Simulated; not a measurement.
# Ca2Ir2O6, r2SCAN with spin-orbit coupling: a self-consistent calculation at fixed positions

Program: an electronic-structure code (development build), plane waves with its own PAW datasets. The cell matches entry 9010354 of the Crystallography Open Database, at 1.016 times its volume per atom.

## Input

Lengths are in Å, energies in eV and positions fractional. Keys for the starting density, mixing and convergence are left out.

```yaml
crystal:
  lattice:
    - [3.15161, 0.0, 0.0]
    - [1.575805, -4.964762, 0.0]
    - [0.0, 0.0, -7.334954]
  atoms:
    - { symbol: Ca, position: [0.25019, 0.49962, 0.75] }
    - { symbol: Ca, position: [0.74981, 0.50038, 0.25] }
    - { symbol: Ir, position: [0.0, 0.0, 0.0] }
    - { symbol: Ir, position: [0.0, 0.0, 0.5] }
    - { symbol: O, position: [0.92541, 0.14918, 0.75] }
    - { symbol: O, position: [0.07459, 0.85082, 0.25] }
    - { symbol: O, position: [0.62692, 0.74616, 0.94936] }
    - { symbol: O, position: [0.37308, 0.25384, 0.44936] }
    - { symbol: O, position: [0.37308, 0.25384, 0.05064] }
    - { symbol: O, position: [0.62692, 0.74616, 0.55064] }
kpoints:
  mp_grid: { grid: [6, 4, 3], shift: [0.5, 0.5, 0.5] }
magnetization:
  noncollinear: true
  spin_orbit: true
scf:
  occupations: { method: fermi_dirac }
hamiltonian:
  pseudopotentials: { kind: paw_fr }
  xc: r2scan
basis:
  ecutwfc: 500
```

## Result

- Free energy: -30904.9647 eV per cell, -3090.4965 eV per atom (its zero depends on the PAW datasets)
- Energy extrapolated to zero smearing: -30904.8836 eV per cell
- Valence electrons: 90
- k-points at the start of the run: 24
- Spin: spinor wavefunctions, with every site's spin moment under 0.01 μB

Electrons near each atom are the smooth valence density's integral over a sphere (radii in Å: Ca 1.40, Ir 1.40, O 0.95). The spheres may overlap, only waves up to 11 Å⁻¹ are summed, and the values aren't ionic charges.

| Atom | Electrons |
|---|---|
| Ca 1 | 8.58 |
| Ca 2 | 8.58 |
| Ir 3 | 16.37 |
| Ir 4 | 16.37 |
| O 5 | 5.79 |
| O 6 | 5.79 |
| O 7 | 5.73 |
| O 8 | 5.73 |
| O 9 | 5.73 |
| O 10 | 5.73 |

Long-wave Fourier components of the smooth valence density, as its integral over the cell times exp(-iG·r), in electrons:

| h k l | d, Å | Re | Im |
|---|---|---|---|
| 0 1 0 | 4.965 | 17.6 | 0.00 |
| 0 1 1 | 4.112 | 1.86 | 0.00 |
| 0 1 -1 | 4.112 | -1.86 | 0.00 |
| 0 0 2 | 3.667 | 16.0 | 0.00 |
| 1 0 0 | 3.004 | 15.0 | 0.00 |
| 1 1 0 | 3.004 | 15.0 | 0.00 |
| 0 1 2 | 2.950 | 24.7 | 0.00 |
| 0 1 -2 | 2.950 | 24.7 | 0.00 |
| 1 0 1 | 2.780 | 2.86 | 0.00 |
| 1 0 -1 | 2.780 | -2.86 | 0.00 |
| 1 1 1 | 2.780 | -2.86 | 0.00 |
| 1 1 -1 | 2.780 | 2.86 | 0.00 |
| 0 2 0 | 2.482 | 7.33 | 0.00 |
| 0 2 1 | 2.351 | 7.07 | 0.00 |

This state isn't known to be the ground state.
